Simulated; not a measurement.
# Sn2O4, r2SCAN: a self-consistent calculation at fixed positions

Program: an electronic-structure code (development build), plane waves with its own PAW datasets. The cell matches entry 1526637 of the Crystallography Open Database, at 0.974 times its volume per atom.

## Input

Lengths are in Å, energies in eV and positions fractional. Keys for the starting density, mixing and convergence are left out.

```yaml
crystal:
  lattice:
    - [4.69562746, 0.0, 0.0]
    - [0.0, 4.69562746, 0.0]
    - [0.0, 0.0, 3.17337771]
  atoms:
    - { symbol: Sn, position: [0.0, 0.0, 0.0] }
    - { symbol: Sn, position: [0.5, 0.5, 0.5] }
    - { symbol: O, position: [0.307, 0.307, 0.0] }
    - { symbol: O, position: [0.193, 0.807, 0.5] }
    - { symbol: O, position: [0.693, 0.693, 0.0] }
    - { symbol: O, position: [0.807, 0.193, 0.5] }
kpoints:
  mp_grid: { grid: [4, 4, 6], shift: [0.5, 0.5, 0.5] }
magnetization:
  spin_polarized: false
scf:
  occupations: { method: cold, width: 0.0802 }
  lower_state_search: "off"
hamiltonian:
  pseudopotentials: { kind: paw }
  xc: r2scan
basis:
  ecutwfc: 500
```

## Result

- Free energy: -14352.3597 eV per cell, -2392.0599 eV per atom (its zero depends on the PAW datasets)
- Energy extrapolated to zero smearing: -14352.3597 eV per cell
- Valence electrons: 52
- k-points at the start of the run: 9
- Spin: not polarised

Electrons near each atom are the smooth valence density's integral over a sphere (radii in Å: Sn 1.40, O 0.95). The spheres may overlap, only waves up to 11 Å⁻¹ are summed, and the values aren't ionic charges.

| Atom | Electrons |
|---|---|
| Sn 1 | 12.79 |
| Sn 2 | 12.79 |
| O 3 | 5.84 |
| O 4 | 5.84 |
| O 5 | 5.84 |
| O 6 | 5.84 |

Long-wave Fourier components of the smooth valence density, as its integral over the cell times exp(-iG·r), in electrons:

| h k l | d, Å | Re | Im |
|---|---|---|---|
| 1 1 0 | 3.320 | 19.6 | 0.00 |
| 1 -1 0 | 3.320 | 19.6 | 0.00 |
| 0 1 1 | 2.629 | 8.55 | 0.00 |
| 0 1 -1 | 2.629 | 8.55 | 0.00 |
| 1 0 1 | 2.629 | 8.55 | 0.00 |
| 1 0 -1 | 2.629 | 8.55 | 0.00 |
| 0 2 0 | 2.348 | 1.80 | 0.00 |
| 2 0 0 | 2.348 | 1.80 | 0.00 |
| 1 1 1 | 2.294 | -12.8 | 0.00 |
| 1 1 -1 | 2.294 | -12.8 | 0.00 |
| 1 -1 1 | 2.294 | 12.8 | 0.00 |
| 1 -1 -1 | 2.294 | 12.8 | 0.00 |
| 1 2 0 | 2.100 | 8.07 | 0.00 |
| 1 -2 0 | 2.100 | -8.07 | 0.00 |

This state isn't known to be the ground state.
